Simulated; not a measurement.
# Ba4I4F4Sr, a composed functional: a self-consistent calculation at fixed positions

Program: an electronic-structure code (development build), plane waves with its own PAW datasets. The cell is a crystal's, with a point defect. It was generated, and needn't be a real material.

## Input

Lengths are in Å, energies in eV and positions fractional. Keys for the starting density, mixing and convergence are left out.

```yaml
crystal:
  lattice:
    - [4.923896, 0.007951, -8.348535]
    - [0.011671, 4.899014, 0.002174]
    - [4.911959, 0.01539, 8.341557]
  atoms:
    - { symbol: Ba, position: [0.038305, 0.263284, 0.215014] }
    - { symbol: Ba, position: [0.51547, 0.243082, 0.715253] }
    - { symbol: Ba, position: [0.459771, 0.71768, 0.295533] }
    - { symbol: Ba, position: [0.97299, 0.741603, 0.814538] }
    - { symbol: I, position: [0.303827, 0.26226, 0.93579] }
    - { symbol: I, position: [0.820733, 0.28282, 0.462898] }
    - { symbol: I, position: [0.208458, 0.779836, 0.553914] }
    - { symbol: I, position: [0.712257, 0.773536, 0.040053] }
    - { symbol: F, position: [0.383664, 0.248548, 0.364261] }
    - { symbol: F, position: [0.859902, 0.248832, 0.852401] }
    - { symbol: F, position: [0.121393, 0.720973, 0.118188] }
    - { symbol: F, position: [0.60927, 0.724594, 0.622078] }
    - { symbol: Sr, position: [0.365688, 0.782723, 0.867368] }
kpoints:
  mp_grid: { grid: [2, 4, 2], shift: [0.5, 0.0, 0.5] }
magnetization:
  spin_polarized: false
scf:
  occupations: { method: gaussian, width: 0.0748 }
  lower_state_search: "off"
hamiltonian:
  pseudopotentials: { kind: paw }
  xc:
    exchange: { pbe: { weight: 1.0, kappa: 0.809, mu: 0.2372 } }
    correlation: pbesol
basis:
  ecutwfc: 420
```

## Result

- Free energy: -60892.5314 eV per cell, -4684.0409 eV per atom (its zero depends on the PAW datasets)
- Energy extrapolated to zero smearing: -60892.5184 eV per cell
- Valence electrons: 146
- k-points at the start of the run: 8
- Spin: not polarised

Electrons near each atom are the smooth valence density's integral over a sphere (radii in Å: Ba 1.40, I 1.40, F 0.96, Sr 1.40). The spheres may overlap, only waves up to 11 Å⁻¹ are summed, and the values aren't ionic charges.

| Atom | Electrons |
|---|---|
| Ba 1 | 7.29 |
| Ba 2 | 7.35 |
| Ba 3 | 7.31 |
| Ba 4 | 7.34 |
| I 5 | 15.34 |
| I 6 | 15.12 |
| I 7 | 15.24 |
| I 8 | 15.18 |
| F 9 | 6.67 |
| F 10 | 6.66 |
| F 11 | 6.68 |
| F 12 | 6.65 |
| Sr 13 | 8.63 |

Long-wave Fourier components of the smooth valence density, as its integral over the cell times exp(-iG·r), in electrons:

| h k l | d, Å | Re | Im |
|---|---|---|---|
| 1 0 0 | 8.479 | -5.14 | -8.56 |
| 0 0 1 | 8.469 | 6.07 | 10.6 |
| 1 0 -1 | 8.345 | -3.17 | 3.35 |
| 1 0 1 | 4.918 | 1.92 | -7.22 |
| 0 1 0 | 4.899 | -1.80 | 6.81 |
| 2 0 -1 | 4.845 | 2.38 | 5.40 |
| 1 0 -2 | 4.839 | -2.76 | 9.45 |
| 0 1 1 | 4.249 | -1.31 | 9.47 |
| 1 1 0 | 4.249 | 3.18 | -6.94 |
| 2 0 0 | 4.239 | -20.4 | 13.3 |
| 1 -1 0 | 4.235 | -6.13 | 2.06 |
| 0 0 2 | 4.234 | 20.9 | 9.39 |
| 0 1 -1 | 4.232 | 5.43 | 3.29 |
| 1 -1 -1 | 4.226 | 18.8 | 8.84 |

This state isn't known to be the ground state.
